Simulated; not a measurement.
# Fe4As4Se4, a composed functional: a self-consistent calculation at fixed positions

Program: an electronic-structure code (development build), plane waves with its own PAW datasets. The cell is disordered. It was generated, and needn't be a real material.

## Input

Lengths are in Å, energies in eV and positions fractional. Keys for the starting density, mixing and convergence are left out.

```yaml
crystal:
  lattice:
    - [6.082813, -0.85037, -0.521913]
    - [0.437621, 5.844497, 0.819537]
    - [-0.292427, 0.51288, 5.670322]
  atoms:
    - { symbol: Fe, position: [0.933023, 0.986238, 0.532124] }
    - { symbol: Fe, position: [0.082591, 0.813106, 0.195897] }
    - { symbol: Fe, position: [0.772778, 0.365308, 0.220201] }
    - { symbol: Fe, position: [0.365486, 0.479491, 0.249476] }
    - { symbol: As, position: [0.705086, 0.614102, 0.514114] }
    - { symbol: As, position: [0.169907, 0.33232, 0.617952] }
    - { symbol: As, position: [0.657689, 0.832486, 0.076583] }
    - { symbol: As, position: [0.362371, 0.139877, 0.029114] }
    - { symbol: Se, position: [0.030925, 0.598229, 0.841081] }
    - { symbol: Se, position: [0.899761, 0.172856, 0.903842] }
    - { symbol: Se, position: [0.443989, 0.585831, 0.81006] }
    - { symbol: Se, position: [0.530037, 0.140227, 0.649424] }
kpoints:
  mp_grid: { grid: [3, 3, 3], shift: [0.0, 0.0, 0.0] }
magnetization:
  spin_polarized: false
scf:
  occupations: { method: fermi_dirac }
  lower_state_search: "off"
hamiltonian:
  pseudopotentials: { kind: paw }
  xc: { exchange: rpw86, correlation: vwn5 }
basis:
  ecutwfc: 420
```

## Result

- Free energy: -59988.0930 eV per cell, -4999.0077 eV per atom (its zero depends on the PAW datasets)
- Energy extrapolated to zero smearing: -59987.7706 eV per cell
- Valence electrons: 188
- k-points at the start of the run: 14
- Spin: not polarised

Electrons near each atom are the smooth valence density's integral over a sphere (radii in Å: Fe 1.40, As 1.40, Se 1.40). The spheres may overlap, only waves up to 11 Å⁻¹ are summed, and the values aren't ionic charges.

| Atom | Electrons |
|---|---|
| Fe 1 | 15.55 |
| Fe 2 | 15.49 |
| Fe 3 | 15.43 |
| Fe 4 | 15.65 |
| As 5 | 14.30 |
| As 6 | 14.43 |
| As 7 | 14.23 |
| As 8 | 14.19 |
| Se 9 | 15.29 |
| Se 10 | 15.35 |
| Se 11 | 15.33 |
| Se 12 | 15.18 |

Long-wave Fourier components of the smooth valence density, as its integral over the cell times exp(-iG·r), in electrons:

| h k l | d, Å | Re | Im |
|---|---|---|---|
| 1 0 0 | 6.091 | 3.21 | 7.78 |
| 0 1 0 | 5.764 | -13.5 | -7.54 |
| 0 0 1 | 5.507 | 11.1 | 6.50 |
| 0 1 1 | 4.493 | 15.2 | 5.85 |
| 1 0 -1 | 4.389 | -8.49 | -8.87 |
| 1 -1 0 | 4.281 | 18.4 | 4.41 |
| 1 1 0 | 4.098 | 6.68 | 16.6 |
| 1 -1 -1 | 3.893 | -0.95 | 6.88 |
| 1 0 1 | 3.837 | 0.91 | -5.34 |
| 0 1 -1 | 3.613 | -7.55 | 2.04 |
| 1 1 1 | 3.390 | -4.75 | -19.4 |
| 1 1 -1 | 3.194 | 1.53 | 14.4 |
| 2 0 0 | 3.046 | 13.6 | 9.52 |
| 1 -1 1 | 3.028 | -36.5 | -1.34 |

This state isn't known to be the ground state.
